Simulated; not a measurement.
# FeSe, PBE +U: a self-consistent calculation at fixed positions

Program: an electronic-structure code (development build), plane waves with its own PAW datasets. The cell is a known structure type with other elements put in, at an estimated volume. It was generated, and needn't be a real material.

## Input

Lengths are in Å, energies in eV and positions fractional. Keys for the starting density, mixing and convergence are left out.

```yaml
crystal:
  lattice:
    - [0.0, 2.71585106, 2.71585106]
    - [2.71585106, 0.0, 2.71585106]
    - [2.71585106, 2.71585106, 0.0]
  symmetry: { detect: false, time_reversal: true }
  atoms:
    - { symbol: Fe, position: [0.0, 0.0, 0.0], spin: 4.0 }
    - { symbol: Se, position: [0.5, 0.5, 0.5] }
kpoints:
  mp_grid: { grid: [6, 6, 6], shift: [0.0, 0.0, 0.0] }
magnetization:
  spin_polarized: true
scf:
  occupations: { method: gaussian, width: 0.0222 }
hamiltonian:
  pseudopotentials: { kind: paw }
  xc: pbe
  hubbard:
    projectors: all-electron-ortho-atomic
    sites: [{ species: Fe, l: d, u_eff: 3.09 }]
basis:
  ecutwfc: 420
```

## Result

- Free energy: -9948.3534 eV per cell, -4974.1767 eV per atom (its zero depends on the PAW datasets)
- Energy extrapolated to zero smearing: -9948.3534 eV per cell
- Valence electrons: 32
- k-points at the start of the run: 112
- Spin: collinear
- Total spin moment of the cell: about 4.0 μB

Electrons near each atom are the smooth valence density's integral over a sphere (radii in Å: Fe 1.40, Se 1.40). The spheres may overlap, only waves up to 11 Å⁻¹ are summed, and the values aren't ionic charges. The spin moments are the program's own, from other spheres that don't overlap.

| Atom | Electrons | Spin moment, μB |
|---|---|---|
| Fe 1 | 14.96 | 3.62 |
| Se 2 | 15.13 | 0.16 |

Eigenvalues of the Hubbard occupation matrices (spin up; spin down):

- Fe 1 3d: 0.99 0.99 1.00 1.00 1.00; 0.03 0.03 0.13 0.17 0.98

Long-wave Fourier components of the smooth valence density, as the integral over the cell of the density times exp(-iG·r), in electrons:

| h k l | d, Å | Re | Im |
|---|---|---|---|
| 0 0 1 | 3.136 | 0.36 | 0.00 |
| 0 1 0 | 3.136 | 0.28 | 0.00 |
| 1 0 0 | 3.136 | 0.28 | 0.00 |
| 1 1 1 | 3.136 | 0.36 | 0.00 |
| 0 1 1 | 2.716 | 20.8 | 0.00 |
| 1 0 1 | 2.716 | 20.8 | 0.00 |
| 1 1 0 | 2.716 | 20.7 | 0.00 |
| 0 1 -1 | 1.920 | 15.5 | 0.00 |
| 1 0 -1 | 1.920 | 15.5 | 0.00 |
| 1 1 2 | 1.920 | 15.7 | 0.00 |
| 1 2 1 | 1.920 | 15.5 | 0.00 |
| 1 -1 0 | 1.920 | 15.4 | 0.00 |
| 2 1 1 | 1.920 | 15.5 | 0.00 |
| 0 1 2 | 1.638 | 0.71 | 0.00 |

This state isn't known to be the ground state.
